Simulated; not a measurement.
# Ba2Cd2As2F2, r2SCAN with spin-orbit coupling: a self-consistent calculation at fixed positions

Program: an electronic-structure code (development build), plane waves with its own PAW datasets. The cell is a known structure type with other elements put in, then strained and with its atoms displaced. It was generated, and needn't be a real material.

## Input

Lengths are in Å, energies in eV and positions fractional. Keys for the starting density, mixing and convergence are left out.

```yaml
crystal:
  lattice:
    - [4.475758, -0.03564, 0.023599]
    - [-0.03564, 4.396896, 0.09277]
    - [0.050194, 0.197324, 9.144659]
  atoms:
    - { symbol: Ba, position: [0.276377, 0.238902, 0.371282] }
    - { symbol: Ba, position: [0.795933, 0.715376, 0.629667] }
    - { symbol: Cd, position: [0.201435, 0.772402, 0.034161] }
    - { symbol: Cd, position: [0.766842, 0.222111, 0.982784] }
    - { symbol: As, position: [0.215919, 0.251169, 0.81194] }
    - { symbol: As, position: [0.762195, 0.694383, 0.233953] }
    - { symbol: F, position: [0.24588, 0.756017, 0.479729] }
    - { symbol: F, position: [0.750123, 0.303482, 0.502238] }
kpoints:
  mp_grid: { grid: [4, 4, 2], shift: [0.5, 0.5, 0.0] }
magnetization:
  noncollinear: true
  spin_orbit: true
scf:
  occupations: { method: fermi_dirac }
hamiltonian:
  pseudopotentials: { kind: paw_fr }
  xc: r2scan
basis:
  ecutwfc: 500
```

## Result

- Free energy: -39773.5210 eV per cell, -4971.6901 eV per atom (its zero depends on the PAW datasets)
- Energy extrapolated to zero smearing: -39773.5210 eV per cell
- Valence electrons: 104
- k-points at the start of the run: 16
- Spin: spinor wavefunctions, with every site's spin moment under 0.01 μB

Electrons near each atom are the smooth valence density's integral over a sphere (radii in Å: Ba 1.40, Cd 1.40, As 1.40, F 0.96). The spheres may overlap, only waves up to 11 Å⁻¹ are summed, and the values aren't ionic charges.

| Atom | Electrons |
|---|---|
| Ba 1 | 7.47 |
| Ba 2 | 7.47 |
| Cd 3 | 18.69 |
| Cd 4 | 18.72 |
| As 5 | 14.08 |
| As 6 | 14.02 |
| F 7 | 6.80 |
| F 8 | 6.80 |

Long-wave Fourier components of the smooth valence density, as its integral over the cell times exp(-iG·r), in electrons:

| h k l | d, Å | Re | Im |
|---|---|---|---|
| 0 0 1 | 9.138 | 18.8 | -3.78 |
| 0 0 2 | 4.569 | 21.8 | 4.39 |
| 1 0 0 | 4.475 | 11.1 | 0.74 |
| 0 1 0 | 4.393 | -1.86 | -0.42 |
| 1 0 1 | 4.037 | 16.2 | 0.09 |
| 0 1 1 | 4.027 | 27.3 | -1.09 |
| 1 0 -1 | 4.001 | -2.73 | -4.54 |
| 0 1 -1 | 3.895 | -13.7 | -6.33 |
| 0 1 2 | 3.237 | 30.6 | -1.37 |
| 1 0 2 | 3.215 | 13.0 | -3.10 |
| 1 0 -2 | 3.179 | -6.86 | 0.34 |
| 1 -1 0 | 3.161 | -10.3 | -9.06 |
| 1 1 0 | 3.110 | 11.0 | -3.00 |
| 0 1 -2 | 3.101 | -17.4 | -4.40 |

This state isn't known to be the ground state.
